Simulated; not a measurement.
# Li3Zn3P3, a composed functional: a self-consistent calculation at fixed positions

Program: an electronic-structure code (development build), plane waves with its own PAW datasets. The cell is a slab in vacuum. It was generated, and needn't be a real material.

## Input

Lengths are in Å, energies in eV and positions fractional. Keys for the starting density, mixing and convergence are left out.

```yaml
crystal:
  lattice:
    - [4.157687, 0.0, 0.0]
    - [2.086834, 3.596654, 0.0]
    - [0.0, 0.0, 26.13598478]
  atoms:
    - { symbol: Li, position: [0.973908, 0.957395, 0.38766699] }
    - { symbol: Li, position: [0.292368, 0.304091, 0.51920959] }
    - { symbol: Li, position: [0.681993, 0.614398, 0.64084908] }
    - { symbol: Zn, position: [0.294145, 0.300786, 0.32522211] }
    - { symbol: Zn, position: [0.599375, 0.640591, 0.45470619] }
    - { symbol: Zn, position: [0.950336, 0.99507, 0.58039975] }
    - { symbol: P, position: [0.285026, 0.281571, 0.42358111] }
    - { symbol: P, position: [0.59968, 0.671096, 0.55002648] }
    - { symbol: P, position: [0.958772, 0.014397, 0.6747779] }
kpoints:
  mp_grid: { grid: [5, 5, 1], shift: [0.0, 0.0, 0.0] }
magnetization:
  spin_polarized: false
scf:
  occupations: { method: fermi_dirac, width: 0.0458 }
  lower_state_search: "off"
hamiltonian:
  pseudopotentials: { kind: paw }
  xc: { exchange: pbe, correlation: none }
efield:
  axis: 3
  dipole_correction: true
basis:
  ecutwfc: 420
```

## Result

- Free energy: -12667.5815 eV per cell, -1407.5091 eV per atom (its zero depends on the PAW datasets)
- Energy extrapolated to zero smearing: -12667.5583 eV per cell
- Valence electrons: 60
- k-points at the start of the run: 13
- Spin: not polarised

Electrons near each atom are the smooth valence density's integral over a sphere (radii in Å: Li 1.40, Zn 1.40, P 1.39). The spheres may overlap, only waves up to 11 Å⁻¹ are summed, and the values aren't ionic charges.

| Atom | Electrons |
|---|---|
| Li 1 | 2.70 |
| Li 2 | 2.92 |
| Li 3 | 2.91 |
| Zn 4 | 10.93 |
| Zn 5 | 11.26 |
| Zn 6 | 11.32 |
| P 7 | 4.63 |
| P 8 | 4.64 |
| P 9 | 4.08 |

Long-wave Fourier components of the smooth valence density, as its integral over the cell times exp(-iG·r), in electrons:

| h k l | d, Å | Re | Im |
|---|---|---|---|
| 0 0 1 | 26.136 | -45.6 | -3.81 |
| 0 0 2 | 13.068 | 15.6 | 2.45 |
| 0 0 3 | 8.712 | 5.52 | 2.93 |
| 0 0 4 | 6.534 | -7.42 | -5.84 |
| 0 0 5 | 5.227 | 0.80 | 1.64 |
| 0 0 6 | 4.356 | -1.12 | 7.05 |
| 0 0 7 | 3.734 | 10.8 | -12.7 |
| 1 1 0 | 3.603 | 0.89 | -1.94 |
| 0 1 0 | 3.597 | 0.86 | -1.94 |
| 1 0 0 | 3.596 | -0.89 | -0.82 |
| 1 1 1 | 3.569 | 0.58 | 16.5 |
| 1 1 -1 | 3.569 | -6.02 | -7.56 |
| 0 1 1 | 3.563 | -8.43 | 5.89 |
| 0 1 -1 | 3.563 | 7.50 | -10.3 |

This state isn't known to be the ground state.
